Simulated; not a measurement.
# AuAgCs2Br6, a composed functional: a self-consistent calculation at fixed positions

Program: an electronic-structure code (development build), plane waves with its own PAW datasets. The cell is a known structure type with other elements put in, then strained and with its atoms displaced. It was generated, and needn't be a real material.

## Input

Lengths are in Å, energies in eV and positions fractional. Keys for the starting density, mixing and convergence are left out.

```yaml
crystal:
  lattice:
    - [0.030986, 7.806083, 0.025128]
    - [7.758949, 0.030986, -0.020474]
    - [3.91024, 3.899791, -5.722386]
  atoms:
    - { symbol: Au, position: [0.039502, 0.993425, 0.997735] }
    - { symbol: Ag, position: [0.486437, 0.483542, 0.003081] }
    - { symbol: Cs, position: [0.750645, 0.293183, 0.484005] }
    - { symbol: Cs, position: [0.285175, 0.73635, 0.497288] }
    - { symbol: Br, position: [0.267089, 0.298131, 0.404159] }
    - { symbol: Br, position: [0.729337, 0.70464, 0.565394] }
    - { symbol: Br, position: [0.184278, 0.240445, 0.9919] }
    - { symbol: Br, position: [0.230695, 0.770309, 0.995169] }
    - { symbol: Br, position: [0.751334, 0.751015, 0.024753] }
    - { symbol: Br, position: [0.819166, 0.244128, 0.985349] }
kpoints:
  mp_grid: { grid: [3, 3, 3], shift: [0.0, 0.5, 0.0] }
magnetization:
  spin_polarized: false
scf:
  occupations: { method: gaussian, width: 0.1016 }
  lower_state_search: "off"
hamiltonian:
  pseudopotentials: { kind: paw }
  xc: { exchange: r2scan, correlation: pbesol }
basis:
  ecutwfc: 500
```

## Result

- Free energy: -48985.5788 eV per cell, -4898.5579 eV per atom (its zero depends on the PAW datasets)
- Energy extrapolated to zero smearing: -48985.5788 eV per cell
- Valence electrons: 98
- k-points at the start of the run: 14
- Spin: not polarised

Electrons near each atom are the smooth valence density's integral over a sphere (radii in Å: Au 1.40, Ag 1.40, Cs 1.40, Br 1.40). The spheres may overlap, only waves up to 11 Å⁻¹ are summed, and the values aren't ionic charges.

| Atom | Electrons |
|---|---|
| Au 1 | 18.06 |
| Ag 2 | 18.10 |
| Cs 3 | 6.68 |
| Cs 4 | 6.68 |
| Br 5 | 6.24 |
| Br 6 | 6.15 |
| Br 7 | 6.40 |
| Br 8 | 6.29 |
| Br 9 | 6.06 |
| Br 10 | 6.09 |

Long-wave Fourier components of the smooth valence density, as its integral over the cell times exp(-iG·r), in electrons:

| h k l | d, Å | Re | Im |
|---|---|---|---|
| 1 0 0 | 6.469 | 1.90 | -5.32 |
| 0 1 1 | 6.439 | 1.98 | -0.75 |
| 1 0 1 | 6.430 | 3.20 | -5.24 |
| 0 1 0 | 6.407 | -4.71 | -0.78 |
| 0 0 1 | 5.725 | 32.6 | -1.68 |
| 1 1 1 | 5.525 | 31.3 | -0.69 |
| 1 -1 0 | 5.481 | 31.4 | -1.48 |
| 1 1 0 | 3.977 | 29.4 | -5.57 |
| 1 -1 -1 | 3.976 | 29.5 | -1.06 |
| 1 1 2 | 3.974 | 31.4 | -4.08 |
| 1 -1 1 | 3.942 | 30.3 | -3.46 |
| 2 0 1 | 3.903 | 29.7 | -5.40 |
| 0 2 1 | 3.879 | 28.6 | 3.89 |
| 1 0 -1 | 3.437 | 6.31 | -5.52 |

This state isn't known to be the ground state.
